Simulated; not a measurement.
# YbPd2Si2, a composed functional: a self-consistent calculation at fixed positions

Program: an electronic-structure code (development build), plane waves with its own PAW datasets. The cell is strained, with displaced atoms. It was generated, and needn't be a real material.

## Input

Lengths are in Å, energies in eV and positions fractional. Keys for the starting density, mixing and convergence are left out.

```yaml
crystal:
  lattice:
    - [-0.112968, 4.128092, 0.04616]
    - [4.006859, -0.112968, 0.064776]
    - [1.868868, 1.951924, -4.940269]
  atoms:
    - { symbol: Yb, position: [0.916849, 0.02824, 0.016613], spin: 1.0 }
    - { symbol: Pd, position: [0.799271, 0.25964, 0.479775], spin: 1.0 }
    - { symbol: Pd, position: [0.285289, 0.682116, 0.488946], spin: 1.0 }
    - { symbol: Si, position: [0.386517, 0.395737, 0.215949], spin: 0.0 }
    - { symbol: Si, position: [0.59534, 0.583278, 0.773243], spin: 0.0 }
kpoints:
  mp_grid: { grid: [5, 5, 4], shift: [0, 0, 0] }
magnetization:
  spin_polarized: true
scf:
  occupations: { method: fermi_dirac }
hamiltonian:
  pseudopotentials: { kind: paw }
  xc: { preset: r2scan0, exx: 0.314 }
basis:
  ecutwfc: 500
```

## Result

- Free energy: -29049.0833 eV per cell, -5809.8167 eV per atom (its zero depends on the PAW datasets)
- Energy extrapolated to zero smearing: -29049.0781 eV per cell
- Valence electrons: 68
- k-points at the start of the run: 51
- Spin: collinear
- Total spin moment of the cell: about 0.9 μB

Electrons near each atom are the smooth valence density's integral over a sphere (radii in Å: Yb 1.40, Pd 1.40, Si 1.40). The spheres may overlap, only waves up to 11 Å⁻¹ are summed, and the values aren't ionic charges. The spin moments are the program's own, from other spheres that don't overlap.

| Atom | Electrons | Spin moment, μB |
|---|---|---|
| Yb 1 | 21.84 | 1.00 |
| Pd 2 | 17.72 | -0.02 |
| Pd 3 | 17.80 | -0.02 |
| Si 4 | 4.15 | 0.00 |
| Si 5 | 3.82 | 0.00 |

Long-wave Fourier components of the smooth valence density, as its integral over the cell times exp(-iG·r), in electrons:

| h k l | d, Å | Re | Im |
|---|---|---|---|
| 0 0 1 | 4.993 | -9.23 | -5.10 |
| 1 0 0 | 3.843 | 14.1 | 8.76 |
| 1 0 1 | 3.779 | 13.6 | 7.28 |
| 0 1 0 | 3.756 | 8.47 | -4.66 |
| 0 1 1 | 3.672 | 20.4 | -3.68 |
| 1 -1 0 | 2.955 | -6.10 | 20.2 |
| 1 1 1 | 2.794 | -4.62 | 3.63 |
| 1 0 -1 | 2.620 | 11.1 | 9.28 |
| 0 1 -1 | 2.601 | 20.6 | -0.61 |
| 1 0 2 | 2.560 | 14.1 | 4.58 |
| 1 -1 1 | 2.551 | 30.7 | 1.35 |
| 1 -1 -1 | 2.535 | 27.0 | 0.09 |
| 0 1 2 | 2.518 | 10.4 | -6.74 |
| 0 0 2 | 2.496 | 32.3 | 0.84 |

This state isn't known to be the ground state.
